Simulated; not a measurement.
# Sc2Au2Ge2, r2SCAN: a self-consistent calculation at fixed positions

Program: an electronic-structure code (development build), plane waves with its own PAW datasets. The cell is a known structure type with other elements put in, at an estimated volume. It was generated, and needn't be a real material.

## Input

Lengths are in Å, energies in eV and positions fractional. Keys for the starting density, mixing and convergence are left out.

```yaml
crystal:
  lattice:
    - [4.285387, 0.0, 0.0]
    - [-2.142693, 3.711255, 0.0]
    - [0.0, 0.0, 6.92153]
  atoms:
    - { symbol: Sc, position: [0.0, 0.0, 0.5] }
    - { symbol: Au, position: [0.6667, 0.3333, 0.2158] }
    - { symbol: Au, position: [0.6666, 0.3333, 0.7842] }
    - { symbol: Sc, position: [0.0, 0.0, 0.0] }
    - { symbol: Ge, position: [0.3333, 0.6667, 0.297] }
    - { symbol: Ge, position: [0.3334, 0.6667, 0.703] }
kpoints:
  mp_grid: { grid: [5, 5, 3], shift: [0.0, 0.0, 0.5] }
magnetization:
  spin_polarized: false
scf:
  occupations: { method: gaussian, width: 0.1331 }
  lower_state_search: "off"
hamiltonian:
  pseudopotentials: { kind: paw }
  xc: r2scan
basis:
  ecutwfc: 500
```

## Result

- Free energy: -39218.6293 eV per cell, -6536.4382 eV per atom (its zero depends on the PAW datasets)
- Energy extrapolated to zero smearing: -39218.6219 eV per cell
- Valence electrons: 88
- k-points at the start of the run: 24
- Spin: not polarised

Electrons near each atom are the smooth valence density's integral over a sphere (radii in Å: Sc 1.40, Au 1.40, Ge 1.40). The spheres may overlap, only waves up to 11 Å⁻¹ are summed, and the values aren't ionic charges.

| Atom | Electrons |
|---|---|
| Sc 1 | 9.44 |
| Au 2 | 18.15 |
| Au 3 | 18.15 |
| Sc 4 | 9.46 |
| Ge 5 | 13.24 |
| Ge 6 | 13.24 |

Long-wave Fourier components of the smooth valence density, as the integral over the cell of the density times exp(-iG·r), in electrons:

| h k l | d, Å | Re | Im |
|---|---|---|---|
| 0 0 1 | 6.921 | -0.15 | 0.00 |
| 0 1 0 | 3.711 | -9.82 | -5.14 |
| 1 0 0 | 3.711 | -9.84 | 5.14 |
| 1 -1 0 | 3.711 | -9.84 | -5.14 |
| 0 0 2 | 3.461 | -27.1 | 0.00 |
| 0 1 1 | 3.271 | 0.26 | -9.81 |
| 0 1 -1 | 3.271 | 0.26 | -9.81 |
| 1 0 1 | 3.271 | 0.26 | 9.80 |
| 1 0 -1 | 3.271 | 0.26 | 9.82 |
| 1 -1 1 | 3.271 | 0.26 | -9.80 |
| 1 -1 -1 | 3.271 | 0.26 | -9.82 |
| 0 1 2 | 2.531 | 26.8 | 2.92 |
| 0 1 -2 | 2.531 | 26.8 | 2.92 |
| 1 0 2 | 2.531 | 26.8 | -2.92 |

This state isn't known to be the ground state.
